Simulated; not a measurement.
# O4AsB, HSE06: a self-consistent calculation at fixed positions

Program: an electronic-structure code (development build), plane waves with its own PAW datasets. The cell matches entry 1534965 of the Crystallography Open Database, at 1.030 times its volume per atom.

## Input

Lengths are in Å, energies in eV and positions fractional. Keys for the starting density, mixing and convergence are left out.

```yaml
crystal:
  lattice:
    - [0.0, 4.509257, 0.0]
    - [4.509257, 0.0, 0.0]
    - [2.254629, 2.254629, -3.440124]
  atoms:
    - { symbol: O, position: [0.40589, 0.29022, 0.73524] }
    - { symbol: O, position: [0.70978, 0.14113, 0.26476] }
    - { symbol: O, position: [0.85887, 0.97454, 0.73524] }
    - { symbol: O, position: [0.02546, 0.59411, 0.26476] }
    - { symbol: As, position: [0.0, 0.0, 0.0] }
    - { symbol: B, position: [0.75, 0.25, 0.5] }
kpoints:
  mp_grid: { grid: [3, 3, 3], shift: [0, 0, 0] }
magnetization:
  spin_polarized: false
scf:
  occupations: { method: cold, width: 0.0349 }
hamiltonian:
  pseudopotentials: { kind: paw }
  xc: hse06
basis:
  ecutwfc: 420
```

## Result

The hybrid ran on the mesh above. Its free energy and density were then corrected to a 5×5×5 mesh, by adding the change that a PBE run showed between the two meshes.

- Free energy: -7282.5351 eV per cell, -1213.7558 eV per atom (its zero depends on the PAW datasets)
- Valence electrons: 42
- k-points at the start of the run: 6
- Spin: not polarised

Electrons near each atom are the smooth valence density's integral over a sphere (radii in Å: O 0.95, As 1.40, B 1.15). The spheres may overlap, only waves up to 11 Å⁻¹ are summed, and the values aren't ionic charges.

| Atom | Electrons |
|---|---|
| O 1 | 5.93 |
| O 2 | 5.93 |
| O 3 | 5.93 |
| O 4 | 5.93 |
| As 5 | 16.67 |
| B 6 | 4.80 |

Long-wave Fourier components of the smooth valence density, as its integral over the cell times exp(-iG·r), in electrons:

| h k l | d, Å | Re | Im |
|---|---|---|---|
| 0 1 1 | 3.771 | 13.6 | 6.64 |
| 0 1 0 | 3.771 | 13.6 | -6.64 |
| 1 0 0 | 3.771 | 13.6 | 6.64 |
| 1 0 1 | 3.771 | 13.6 | -6.64 |
| 0 0 1 | 3.440 | 7.40 | 0.00 |
| 1 1 1 | 3.188 | 7.38 | 0.00 |
| 1 -1 0 | 3.188 | 7.38 | 0.00 |
| 1 -1 -1 | 2.338 | 8.99 | -12.2 |
| 1 1 0 | 2.338 | 8.99 | 12.2 |
| 1 -1 1 | 2.338 | 8.99 | 12.2 |
| 1 1 2 | 2.338 | 8.99 | -12.2 |
| 0 2 1 | 2.255 | -0.95 | 0.00 |
| 2 0 1 | 2.255 | -0.95 | 0.00 |
| 0 1 2 | 2.044 | 5.28 | 2.24 |

This state isn't known to be the ground state.
